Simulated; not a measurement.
# Zr2Mo4, a composed functional: a self-consistent calculation at fixed positions

Program: an electronic-structure code (development build), plane waves with its own PAW datasets. The cell is a crystal's, with a point defect. It was generated, and needn't be a real material.

## Input

Lengths are in Å, energies in eV and positions fractional. Keys for the starting density, mixing and convergence are left out.

```yaml
crystal:
  lattice:
    - [0.015926, 3.672751, 3.68215]
    - [3.677461, 0.002354, 3.695722]
    - [3.676195, 3.685057, 0.00362]
  atoms:
    - { symbol: Zr, position: [0.009939, 0.977798, 0.996904] }
    - { symbol: Mo, position: [0.240921, 0.281271, 0.247421] }
    - { symbol: Mo, position: [0.599621, 0.656406, 0.619824] }
    - { symbol: Zr, position: [0.126355, 0.614436, 0.607499] }
    - { symbol: Mo, position: [0.639924, 0.595105, 0.124686] }
    - { symbol: Mo, position: [0.638551, 0.10719, 0.622707] }
kpoints:
  mp_grid: { grid: [4, 4, 4], shift: [0.0, 0.5, 0.0] }
magnetization:
  spin_polarized: false
scf:
  occupations: { method: gaussian, width: 0.0515 }
  lower_state_search: "off"
hamiltonian:
  pseudopotentials: { kind: paw }
  xc: { exchange: r2scan, correlation: pbe }
basis:
  ecutwfc: 500
```

## Result

- Free energy: -28254.3006 eV per cell, -4709.0501 eV per atom (its zero depends on the PAW datasets)
- Energy extrapolated to zero smearing: -28254.2983 eV per cell
- Valence electrons: 80
- k-points at the start of the run: 32
- Spin: not polarised

Electrons near each atom are the smooth valence density's integral over a sphere (radii in Å: Zr 1.40, Mo 1.40). The spheres may overlap, only waves up to 11 Å⁻¹ are summed, and the values aren't ionic charges.

| Atom | Electrons |
|---|---|
| Zr 1 | 10.13 |
| Mo 2 | 12.49 |
| Mo 3 | 13.14 |
| Zr 4 | 10.85 |
| Mo 5 | 13.12 |
| Mo 6 | 13.13 |

Long-wave Fourier components of the smooth valence density, as its integral over the cell times exp(-iG·r), in electrons:

| h k l | d, Å | Re | Im |
|---|---|---|---|
| 1 1 1 | 4.255 | -1.54 | -4.05 |
| 0 1 0 | 4.252 | -6.28 | 4.47 |
| 0 0 1 | 4.250 | -5.67 | 2.02 |
| 1 0 0 | 4.231 | -6.87 | 5.11 |
| 1 1 0 | 3.687 | -2.08 | 0.00 |
| 1 0 1 | 3.678 | -0.73 | -2.78 |
| 0 1 1 | 3.669 | -5.11 | 4.72 |
| 0 1 -1 | 2.607 | 9.58 | -4.36 |
| 1 2 1 | 2.607 | 9.12 | 2.42 |
| 1 1 2 | 2.603 | 9.54 | 0.82 |
| 2 1 1 | 2.600 | 13.1 | -2.27 |
| 1 0 -1 | 2.595 | 12.9 | 1.24 |
| 1 -1 0 | 2.592 | 12.1 | 2.76 |
| 1 2 0 | 2.226 | 13.1 | 13.9 |

This state isn't known to be the ground state.
